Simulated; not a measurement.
# Cd2In4O8, PBE: a self-consistent calculation at fixed positions

Program: an electronic-structure code (development build), plane waves with its own PAW datasets. The cell is a known structure type with other elements put in, at an estimated volume. It was generated, and needn't be a real material.

## Input

Lengths are in Å, energies in eV and positions fractional. Keys for the starting density, mixing and convergence are left out.

```yaml
crystal:
  lattice:
    - [0.0, 4.673625, 4.673625]
    - [4.673625, 0.0, 4.673625]
    - [4.673625, 4.673625, 0.0]
  atoms:
    - { symbol: Cd, position: [0.0, 0.0, 0.0] }
    - { symbol: Cd, position: [0.25, 0.25, 0.25] }
    - { symbol: In, position: [0.625, 0.625, 0.625] }
    - { symbol: In, position: [0.125, 0.625, 0.625] }
    - { symbol: In, position: [0.625, 0.625, 0.125] }
    - { symbol: In, position: [0.625, 0.125, 0.625] }
    - { symbol: O, position: [0.386, 0.386, 0.386] }
    - { symbol: O, position: [0.408, 0.864, 0.864] }
    - { symbol: O, position: [0.386, 0.386, 0.842] }
    - { symbol: O, position: [0.864, 0.408, 0.864] }
    - { symbol: O, position: [0.842, 0.386, 0.386] }
    - { symbol: O, position: [0.864, 0.864, 0.864] }
    - { symbol: O, position: [0.386, 0.842, 0.386] }
    - { symbol: O, position: [0.864, 0.864, 0.408] }
kpoints:
  mp_grid: { grid: [4, 4, 4], shift: [0.0, 0.0, 0.0] }
magnetization:
  spin_polarized: false
scf:
  occupations: { method: fermi_dirac }
  lower_state_search: "off"
hamiltonian:
  pseudopotentials: { kind: paw }
  xc: pbe
basis:
  ecutwfc: 420
```

## Result

- Free energy: -43440.0040 eV per cell, -3102.8574 eV per atom (its zero depends on the PAW datasets)
- Energy extrapolated to zero smearing: -43440.0019 eV per cell
- Valence electrons: 140
- k-points at the start of the run: 8
- Spin: not polarised

Electrons near each atom are the smooth valence density's integral over a sphere (radii in Å: Cd 1.40, In 1.40, O 0.95). The spheres may overlap, only waves up to 11 Å⁻¹ are summed, and the values aren't ionic charges.

| Atom | Electrons |
|---|---|
| Cd 1 | 18.74 |
| Cd 2 | 18.74 |
| In 3 | 11.50 |
| In 4 | 11.50 |
| In 5 | 11.50 |
| In 6 | 11.50 |
| O 7 | 5.63 |
| O 8 | 5.63 |
| O 9 | 5.63 |
| O 10 | 5.63 |
| O 11 | 5.63 |
| O 12 | 5.63 |
| O 13 | 5.63 |
| O 14 | 5.63 |

Long-wave Fourier components of the smooth valence density, as its integral over the cell times exp(-iG·r), in electrons:

| h k l | d, Å | Re | Im |
|---|---|---|---|
| 0 0 1 | 5.397 | -0.87 | 0.87 |
| 0 1 0 | 5.397 | -0.87 | 0.87 |
| 1 0 0 | 5.397 | -0.87 | 0.87 |
| 1 1 1 | 5.397 | -0.87 | -0.87 |
| 1 2 1 | 3.305 | 29.2 | 0.00 |
| 2 1 1 | 3.305 | 29.2 | 0.00 |
| 0 1 -1 | 3.305 | 29.2 | 0.00 |
| 1 0 -1 | 3.305 | 29.2 | 0.00 |
| 1 1 2 | 3.305 | 29.2 | 0.00 |
| 1 -1 0 | 3.305 | 29.2 | 0.00 |
| 0 1 2 | 2.818 | 22.1 | 22.1 |
| 0 2 1 | 2.818 | 22.1 | 22.1 |
| 1 0 2 | 2.818 | 22.1 | 22.1 |
| 1 1 -1 | 2.818 | 22.1 | -22.1 |

This state isn't known to be the ground state.
